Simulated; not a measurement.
# TiS2Sr, PBE: a self-consistent calculation at fixed positions

Program: an electronic-structure code (development build), plane waves with its own PAW datasets. The cell is a known structure type with other elements put in, at an estimated volume. It was generated, and needn't be a real material.

## Input

Lengths are in Å, energies in eV and positions fractional. Keys for the starting density, mixing and convergence are left out.

```yaml
crystal:
  lattice:
    - [1.76615232, 3.05906374, 0.0]
    - [-1.76615232, 3.05906374, 0.0]
    - [0.0, -2.03937247, 7.3967997]
  atoms:
    - { symbol: Ti, position: [0.0, 0.0, 0.0], spin: 1, spin_axis: [1.0, 0.0, 0.0] }
    - { symbol: S, position: [0.61, 0.61, 0.83] }
    - { symbol: Sr, position: [0.83, 0.83, 0.49] }
    - { symbol: S, position: [0.4, 0.4, 0.2] }
kpoints:
  mp_grid: { grid: [6, 6, 3], shift: [0.0, 0.0, 0.5] }
magnetization:
  noncollinear: true
  spin_orbit: false
  spin_spiral: { q: [0.0, 0.0, 0.0] }
scf:
  occupations: { method: gaussian, width: 0.119 }
hamiltonian:
  pseudopotentials: { kind: paw }
  xc: pbe
basis:
  ecutwfc: 420
```

## Result

- Free energy: -7853.4630 eV per cell, -1963.3657 eV per atom (its zero depends on the PAW datasets)
- Energy extrapolated to zero smearing: -7853.4562 eV per cell
- Valence electrons: 34
- k-points at the start of the run: 34
- Spin: spinor wavefunctions

Electrons near each atom are the smooth valence density's integral over a sphere (radii in Å: Ti 1.40, S 1.32, Sr 1.40). The spheres may overlap, only waves up to 11 Å⁻¹ are summed, and the values aren't ionic charges. The spin moments are the program's own, under a smooth weight round each atom that overlaps its neighbours', so an atom can show some of a neighbour's spin and they needn't add up to the total. Each is in the spiral's frame at its atom.

| Atom | Electrons | Spin moment (x, y, z), μB |
|---|---|---|
| Ti 1 | 11.08 | 0.06, 0.00, 0.00 |
| S 2 | 5.52 | 0.00, 0.00, 0.00 |
| Sr 3 | 8.14 | -0.01, 0.00, 0.00 |
| S 4 | 5.48 | 0.00, 0.00, 0.00 |

Long-wave Fourier components of the smooth valence density, as its integral over the cell times exp(-iG·r), in electrons:

| h k l | d, Å | Re | Im |
|---|---|---|---|
| 0 0 1 | 7.397 | 6.57 | -0.94 |
| 0 0 2 | 3.698 | 9.22 | 1.69 |
| 1 0 0 | 3.030 | 5.28 | 4.26 |
| 1 1 -1 | 3.030 | 5.28 | -4.26 |
| 0 1 0 | 3.030 | 5.28 | 4.26 |
| 1 0 -1 | 2.949 | 6.10 | -3.77 |
| 1 1 0 | 2.949 | 6.10 | 3.77 |
| 0 1 -1 | 2.949 | 6.10 | -3.77 |
| 1 0 1 | 2.679 | 1.25 | -3.15 |
| 0 1 1 | 2.679 | 1.25 | -3.15 |
| 1 1 -2 | 2.679 | 1.25 | 3.15 |
| 1 0 -2 | 2.519 | 11.9 | 3.53 |
| 1 1 1 | 2.519 | 11.9 | -3.53 |
| 0 1 -2 | 2.519 | 11.9 | 3.53 |

This state isn't known to be the ground state.
